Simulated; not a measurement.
# Cs, PBE with spin-orbit coupling: a self-consistent calculation at fixed positions

Program: an electronic-structure code (development build), plane waves with its own PAW datasets. The cell is a known structure type with other elements put in, at an estimated volume. It was generated, and needn't be a real material.

## Input

Lengths are in Å, energies in eV and positions fractional. Keys for the starting density, mixing and convergence are left out.

```yaml
crystal:
  lattice:
    - [-2.451029, 2.451029, 2.022021]
    - [2.451029, -2.451029, 2.022021]
    - [2.451029, 2.451029, -2.022021]
  atoms:
    - { symbol: Cs, position: [0.0, 0.0, 0.0] }
kpoints:
  mp_grid: { grid: [6, 6, 5], shift: [0.5, 0.5, 0.5] }
magnetization:
  noncollinear: true
  spin_orbit: true
scf:
  occupations: { method: gaussian, width: 0.117 }
hamiltonian:
  pseudopotentials: { kind: paw_fr }
  xc: pbe
basis:
  ecutwfc: 420
```

## Result

- Free energy: -5674.3125 eV per cell, -5674.3125 eV per atom (its zero depends on the PAW datasets)
- Energy extrapolated to zero smearing: -5674.3075 eV per cell
- Valence electrons: 9
- k-points at the start of the run: 54
- Spin: spinor wavefunctions, with every site's spin moment under 0.01 μB

Electrons near each atom are the smooth valence density's integral over a sphere (radii in Å: Cs 1.40). The spheres may overlap, only waves up to 11 Å⁻¹ are summed, and the values aren't ionic charges.

| Atom | Electrons |
|---|---|
| Cs 1 | 6.70 |

Long-wave Fourier components of the smooth valence density, as its integral over the cell times exp(-iG·r), in electrons:

| h k l | d, Å | Re | Im |
|---|---|---|---|
| 0 0 1 | 3.466 | 3.75 | 0.00 |
| 1 -1 0 | 3.466 | 3.74 | 0.00 |
| 0 1 0 | 3.119 | 3.20 | 0.00 |
| 0 1 -1 | 3.119 | 3.20 | 0.00 |
| 1 0 0 | 3.119 | 3.20 | 0.00 |
| 1 0 -1 | 3.119 | 3.20 | 0.00 |
| 1 -1 1 | 2.451 | 1.78 | 0.00 |
| 1 -1 -1 | 2.451 | 1.78 | 0.00 |
| 1 1 -1 | 2.022 | 0.67 | 0.00 |
| 0 1 1 | 1.927 | 0.45 | 0.00 |
| 0 1 -2 | 1.927 | 0.45 | 0.00 |
| 1 0 1 | 1.927 | 0.45 | 0.00 |
| 1 0 -2 | 1.927 | 0.45 | 0.00 |
| 1 -2 0 | 1.927 | 0.45 | 0.00 |

This state isn't known to be the ground state.
